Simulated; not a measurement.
# As4Pa2, PBE with spin-orbit coupling: a self-consistent calculation at fixed positions

Program: an electronic-structure code (development build), plane waves with its own PAW datasets. The cell is strained, with displaced atoms. It was generated, and needn't be a real material.

## Input

Lengths are in Å, energies in eV and positions fractional. Keys for the starting density, mixing and convergence are left out.

```yaml
crystal:
  lattice:
    - [4.104348, 0.00454, 0.010839]
    - [0.00454, 4.045413, 0.002593]
    - [0.022201, 0.00531, 8.107437]
  atoms:
    - { symbol: As, position: [0.092666, 0.485545, 0.338667] }
    - { symbol: As, position: [0.45599, 0.946, 0.689166] }
    - { symbol: As, position: [0.948223, 0.023171, 0.978609] }
    - { symbol: As, position: [0.480797, 0.476341, 0.960952] }
    - { symbol: Pa, position: [0.012502, 0.472031, 0.744042] }
    - { symbol: Pa, position: [0.48436, 0.026953, 0.297498] }
kpoints:
  mp_grid: { grid: [5, 5, 3], shift: [0.5, 0.0, 0.0] }
magnetization:
  noncollinear: true
  spin_orbit: true
scf:
  occupations: { method: fermi_dirac, width: 0.0359 }
hamiltonian:
  pseudopotentials: { kind: paw_fr }
  xc: pbe
basis:
  ecutwfc: 420
```

## Result

- Free energy: -46881.1312 eV per cell, -7813.5219 eV per atom (its zero depends on the PAW datasets)
- Energy extrapolated to zero smearing: -46881.1178 eV per cell
- Valence electrons: 86
- k-points at the start of the run: 38
- Spin: spinor wavefunctions, with every site's spin moment under 0.01 μB

Electrons near each atom are the smooth valence density's integral over a sphere (radii in Å: As 1.40, Pa 1.40). The spheres may overlap, only waves up to 11 Å⁻¹ are summed, and the values aren't ionic charges.

| Atom | Electrons |
|---|---|
| As 1 | 14.41 |
| As 2 | 14.30 |
| As 3 | 14.21 |
| As 4 | 14.26 |
| Pa 5 | 9.94 |
| Pa 6 | 9.73 |

Long-wave Fourier components of the smooth valence density, as its integral over the cell times exp(-iG·r), in electrons:

| h k l | d, Å | Re | Im |
|---|---|---|---|
| 0 0 1 | 8.107 | 11.2 | 6.92 |
| 1 0 0 | 4.104 | -1.92 | -8.90 |
| 0 0 2 | 4.054 | -5.14 | 14.7 |
| 0 1 0 | 4.045 | -0.75 | -3.09 |
| 1 0 1 | 3.670 | -2.20 | -0.05 |
| 1 0 -1 | 3.654 | 3.19 | 14.1 |
| 0 1 1 | 3.622 | -3.11 | 2.39 |
| 0 1 -1 | 3.618 | 4.22 | -9.90 |
| 1 0 2 | 2.892 | 5.86 | 16.3 |
| 1 1 0 | 2.884 | -6.18 | 3.25 |
| 1 -1 0 | 2.878 | -7.13 | 10.9 |
| 1 0 -2 | 2.876 | -0.23 | -2.10 |
| 0 1 2 | 2.865 | 3.73 | -17.8 |
| 0 1 -2 | 2.862 | -5.36 | 11.4 |

This state isn't known to be the ground state.
